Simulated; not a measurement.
# Pt3Mg3Nd3, r2SCAN: a self-consistent calculation at fixed positions

Program: an electronic-structure code (development build), plane waves with its own PAW datasets. The cell matches entry 7222780 of the Crystallography Open Database, at 1.033 times its volume per atom.

## Input

Lengths are in Å, energies in eV and positions fractional. Keys for the starting density, mixing and convergence are left out.

```yaml
crystal:
  lattice:
    - [7.57012569, 0.0, 0.0]
    - [-3.78506285, 6.55592296, 0.0]
    - [0.0, 0.0, 4.16033404]
  atoms:
    - { symbol: Pt, position: [0.3333, 0.6667, 0.5] }
    - { symbol: Pt, position: [0.6667, 0.3333, 0.5] }
    - { symbol: Mg, position: [0.2414, 0.0, 0.5] }
    - { symbol: Mg, position: [0.7586, 0.7586, 0.5] }
    - { symbol: Mg, position: [0.0, 0.2414, 0.5] }
    - { symbol: Pt, position: [0.0, 0.0, 0.0] }
    - { symbol: Nd, position: [0.58663, 0.0, 0.0] }
    - { symbol: Nd, position: [0.41337, 0.41337, 0.0] }
    - { symbol: Nd, position: [0.0, 0.58663, 0.0] }
kpoints:
  mp_grid: { grid: [3, 3, 4], shift: [0.0, 0.0, 0.0] }
magnetization:
  spin_polarized: false
scf:
  occupations: { method: gaussian, width: 0.0127 }
hamiltonian:
  pseudopotentials: { kind: paw }
  xc: r2scan
basis:
  ecutwfc: 500
```

## Result

- Free energy: -65424.5490 eV per cell, -7269.3943 eV per atom (its zero depends on the PAW datasets)
- Energy extrapolated to zero smearing: -65424.5457 eV per cell
- Valence electrons: 126
- k-points at the start of the run: 19 (the crystal's symmetry wasn't imposed)
- Spin: not polarised

Electrons near each atom are the smooth valence density's integral over a sphere (radii in Å: Pt 1.40, Mg 1.40, Nd 1.40). The spheres may overlap, only waves up to 11 Å⁻¹ are summed, and the values aren't ionic charges.

| Atom | Electrons |
|---|---|
| Pt 1 | 17.02 |
| Pt 2 | 17.02 |
| Mg 3 | 9.03 |
| Mg 4 | 9.04 |
| Mg 5 | 9.03 |
| Pt 6 | 17.05 |
| Nd 7 | 11.50 |
| Nd 8 | 11.50 |
| Nd 9 | 11.50 |

Long-wave Fourier components of the smooth valence density, as its integral over the cell times exp(-iG·r), in electrons:

| h k l | d, Å | Re | Im |
|---|---|---|---|
| 0 1 0 | 6.556 | 1.86 | 0.00 |
| 1 -1 0 | 6.556 | 1.84 | 0.00 |
| 1 0 0 | 6.556 | 1.86 | 0.00 |
| 0 0 1 | 4.160 | -11.0 | 0.00 |
| 1 -2 0 | 3.785 | 21.9 | 1.27 |
| 1 1 0 | 3.785 | 21.9 | 1.27 |
| 2 -1 0 | 3.785 | 21.9 | -1.27 |
| 0 1 1 | 3.513 | 11.0 | -0.01 |
| 0 1 -1 | 3.513 | 11.0 | -0.01 |
| 1 -1 1 | 3.513 | 11.0 | -0.01 |
| 1 -1 -1 | 3.513 | 11.0 | -0.01 |
| 1 0 1 | 3.513 | 11.0 | 0.01 |
| 1 0 -1 | 3.513 | 11.0 | 0.01 |
| 0 2 0 | 3.278 | 6.69 | 0.01 |

This state isn't known to be the ground state.
